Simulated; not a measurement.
# Pd8S8, a composed functional: a self-consistent calculation at fixed positions

Program: an electronic-structure code (development build), plane waves with its own PAW datasets. The cell is strained, with displaced atoms. It was generated, and needn't be a real material.

## Input

Lengths are in Å, energies in eV and positions fractional. Keys for the starting density, mixing and convergence are left out.

```yaml
crystal:
  lattice:
    - [6.497463, -0.008224, -0.016009]
    - [-0.008224, 6.509546, -0.059123]
    - [-0.016507, -0.060962, 6.712898]
  atoms:
    - { symbol: Pd, position: [0.984713, 0.989461, 0.262651] }
    - { symbol: Pd, position: [0.981218, 0.985375, 0.775632] }
    - { symbol: Pd, position: [0.974883, 0.522828, 0.013222] }
    - { symbol: Pd, position: [0.530886, 0.996025, 0.468875] }
    - { symbol: Pd, position: [0.486565, 0.233164, 0.987323] }
    - { symbol: Pd, position: [0.729393, 0.454742, 0.50233] }
    - { symbol: Pd, position: [0.489112, 0.744003, 0.006559] }
    - { symbol: Pd, position: [0.230575, 0.513009, 0.519417] }
    - { symbol: S, position: [0.165999, 0.308219, 0.235246] }
    - { symbol: S, position: [0.671109, 0.195975, 0.715792] }
    - { symbol: S, position: [0.803776, 0.693034, 0.21585] }
    - { symbol: S, position: [0.323902, 0.797651, 0.753631] }
    - { symbol: S, position: [0.798959, 0.670824, 0.744628] }
    - { symbol: S, position: [0.313466, 0.826063, 0.290437] }
    - { symbol: S, position: [0.207147, 0.3266, 0.769435] }
    - { symbol: S, position: [0.650261, 0.192049, 0.267949] }
kpoints:
  mp_grid: { grid: [3, 3, 3], shift: [0.0, 0.5, 0.5] }
magnetization:
  spin_polarized: false
scf:
  occupations: { method: fermi_dirac }
  lower_state_search: "off"
hamiltonian:
  pseudopotentials: { kind: paw }
  xc: { exchange: r2scan, correlation: pbesol }
basis:
  ecutwfc: 500
```

## Result

- Free energy: -63223.0391 eV per cell, -3951.4399 eV per atom (its zero depends on the PAW datasets)
- Energy extrapolated to zero smearing: -63222.9897 eV per cell
- Valence electrons: 192
- k-points at the start of the run: 14
- Spin: not polarised

Electrons near each atom are the smooth valence density's integral over a sphere (radii in Å: Pd 1.40, S 1.32). The spheres may overlap, only waves up to 11 Å⁻¹ are summed, and the values aren't ionic charges.

| Atom | Electrons |
|---|---|
| Pd 1 | 17.37 |
| Pd 2 | 17.16 |
| Pd 3 | 17.62 |
| Pd 4 | 17.91 |
| Pd 5 | 17.55 |
| Pd 6 | 17.57 |
| Pd 7 | 17.61 |
| Pd 8 | 17.51 |
| S 9 | 5.41 |
| S 10 | 5.71 |
| S 11 | 5.76 |
| S 12 | 5.65 |
| S 13 | 5.57 |
| S 14 | 5.66 |
| S 15 | 5.58 |
| S 16 | 5.95 |

Long-wave Fourier components of the smooth valence density, as its integral over the cell times exp(-iG·r), in electrons:

| h k l | d, Å | Re | Im |
|---|---|---|---|
| 0 0 1 | 6.712 | 0.84 | -1.63 |
| 0 1 0 | 6.509 | 0.85 | 1.94 |
| 1 0 0 | 6.497 | -2.50 | 6.33 |
| 0 1 -1 | 4.716 | -0.71 | 10.8 |
| 1 0 -1 | 4.680 | 0.19 | -3.20 |
| 1 0 1 | 4.657 | 4.44 | -2.87 |
| 0 1 1 | 4.631 | 1.46 | -0.10 |
| 1 -1 0 | 4.604 | -9.63 | -1.45 |
| 1 1 0 | 4.592 | -1.87 | 8.57 |
| 1 1 -1 | 3.819 | -4.16 | -7.65 |
| 1 -1 1 | 3.813 | 8.06 | -2.94 |
| 1 -1 -1 | 3.780 | 8.08 | -9.33 |
| 1 1 1 | 3.762 | -11.6 | 0.43 |
| 0 0 2 | 3.356 | 26.2 | 5.92 |

This state isn't known to be the ground state.
